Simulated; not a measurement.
# Rh4As4, revPBE with spin-orbit coupling: a self-consistent calculation at fixed positions

Program: an electronic-structure code (development build), plane waves with its own PAW datasets. The cell matches entry 9017395 of the Crystallography Open Database, at 1.008 times its volume per atom.

## Input

Lengths are in Å, energies in eV and positions fractional. Keys for the starting density, mixing and convergence are left out.

```yaml
crystal:
  lattice:
    - [5.634769, 0.0, 0.0]
    - [0.0, 3.589408, 0.0]
    - [0.0, 0.0, 6.015767]
  atoms:
    - { symbol: Rh, position: [0.05, 0.25, 0.21] }
    - { symbol: Rh, position: [0.45, 0.75, 0.71] }
    - { symbol: Rh, position: [0.55, 0.25, 0.29] }
    - { symbol: Rh, position: [0.95, 0.75, 0.79] }
    - { symbol: As, position: [0.21, 0.25, 0.58] }
    - { symbol: As, position: [0.29, 0.75, 0.08] }
    - { symbol: As, position: [0.71, 0.25, 0.92] }
    - { symbol: As, position: [0.79, 0.75, 0.42] }
kpoints:
  mp_grid: { grid: [3, 5, 3], shift: [0.0, 0.0, 0.5] }
magnetization:
  noncollinear: true
  spin_orbit: true
scf:
  occupations: { method: fermi_dirac, width: 0.0104 }
hamiltonian:
  pseudopotentials: { kind: paw_fr }
  xc: revpbe
basis:
  ecutwfc: 420
```

## Result

- Free energy: -45084.2714 eV per cell, -5635.5339 eV per atom (its zero depends on the PAW datasets)
- Energy extrapolated to zero smearing: -45084.2712 eV per cell
- Valence electrons: 128
- k-points at the start of the run: 12
- Spin: spinor wavefunctions, with every site's spin moment under 0.01 μB

Electrons near each atom are the smooth valence density's integral over a sphere (radii in Å: Rh 1.40, As 1.40). The spheres may overlap, only waves up to 11 Å⁻¹ are summed, and the values aren't ionic charges.

| Atom | Electrons |
|---|---|
| Rh 1 | 16.62 |
| Rh 2 | 16.62 |
| Rh 3 | 16.62 |
| Rh 4 | 16.62 |
| As 5 | 14.48 |
| As 6 | 14.48 |
| As 7 | 14.48 |
| As 8 | 14.48 |

Long-wave Fourier components of the smooth valence density, as its integral over the cell times exp(-iG·r), in electrons:

| h k l | d, Å | Re | Im |
|---|---|---|---|
| 1 0 1 | 4.112 | 2.08 | 0.00 |
| 1 0 -1 | 4.112 | 2.08 | 0.00 |
| 0 1 1 | 3.082 | -22.8 | 0.00 |
| 0 1 -1 | 3.082 | 22.8 | 0.00 |
| 0 0 2 | 3.008 | -16.2 | 0.00 |
| 2 0 0 | 2.817 | -0.81 | 0.00 |
| 1 1 1 | 2.704 | 28.6 | 0.00 |
| 1 1 -1 | 2.704 | 28.6 | 0.00 |
| 1 -1 1 | 2.704 | -28.6 | 0.00 |
| 1 -1 -1 | 2.704 | -28.6 | 0.00 |
| 1 0 2 | 2.654 | -35.8 | 0.00 |
| 1 0 -2 | 2.654 | 35.8 | 0.00 |
| 2 0 1 | 2.551 | -12.9 | 0.00 |
| 2 0 -1 | 2.551 | 12.9 | 0.00 |

This state isn't known to be the ground state.
